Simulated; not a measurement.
# Ir2S2Tl, r2SCAN +U: a self-consistent calculation at fixed positions

Program: an electronic-structure code (development build), plane waves with its own PAW datasets. The cell is a known structure type with other elements put in, at an estimated volume. It was generated, and needn't be a real material.

## Input

Lengths are in Å, energies in eV and positions fractional. Keys for the starting density, mixing and convergence are left out.

```yaml
crystal:
  lattice:
    - [0.0, 3.929392, 0.0]
    - [3.929392, 0.0, 0.0]
    - [1.964696, 1.964696, -6.616342]
  atoms:
    - { symbol: Ir, position: [0.75, 0.25, 0.5] }
    - { symbol: Ir, position: [0.25, 0.75, 0.5] }
    - { symbol: S, position: [0.36, 0.36, 0.28] }
    - { symbol: S, position: [0.64, 0.64, 0.72] }
    - { symbol: Tl, position: [0.0, 0.0, 0.0] }
kpoints:
  mp_grid: { grid: [5, 5, 3], shift: [0.0, 0.0, 0.5] }
magnetization:
  spin_polarized: true
scf:
  occupations: { method: fermi_dirac }
hamiltonian:
  pseudopotentials: { kind: paw }
  xc: r2scan
  hubbard:
    projectors: all-electron-ortho-atomic
    sites: [{ species: Ir, l: d, u_eff: 1.17 }]
    double_counting: amf
basis:
  ecutwfc: 500
```

## Result

- Free energy: -37167.2940 eV per cell, -7433.4588 eV per atom (its zero depends on the PAW datasets)
- Energy extrapolated to zero smearing: -37167.2353 eV per cell
- Valence electrons: 59
- k-points at the start of the run: 24
- Spin: collinear, with every site's spin moment under 0.01 μB

Electrons near each atom are the smooth valence density's integral over a sphere (radii in Å: Ir 1.40, S 1.32, Tl 1.40). The spheres may overlap, only waves up to 11 Å⁻¹ are summed, and the values aren't ionic charges.

| Atom | Electrons |
|---|---|
| Ir 1 | 16.08 |
| Ir 2 | 16.08 |
| S 3 | 5.47 |
| S 4 | 5.47 |
| Tl 5 | 11.15 |

Long-wave Fourier components of the smooth valence density, as its integral over the cell times exp(-iG·r), in electrons:

| h k l | d, Å | Re | Im |
|---|---|---|---|
| 0 0 1 | 6.616 | -20.9 | 0.00 |
| 0 1 0 | 3.767 | 4.00 | 0.00 |
| 0 1 1 | 3.767 | 4.00 | 0.00 |
| 1 0 0 | 3.767 | 4.00 | 0.00 |
| 1 0 1 | 3.767 | 4.00 | 0.00 |
| 0 0 2 | 3.308 | 23.8 | 0.00 |
| 0 1 2 | 2.934 | 11.0 | 0.00 |
| 0 1 -1 | 2.934 | 11.0 | 0.00 |
| 1 0 2 | 2.934 | 11.0 | 0.00 |
| 1 0 -1 | 2.934 | 11.0 | 0.00 |
| 1 1 1 | 2.779 | -7.59 | 0.00 |
| 1 -1 0 | 2.779 | -7.59 | 0.00 |
| 1 1 0 | 2.562 | 21.8 | 0.00 |
| 1 1 2 | 2.562 | 21.8 | 0.00 |

This state isn't known to be the ground state.
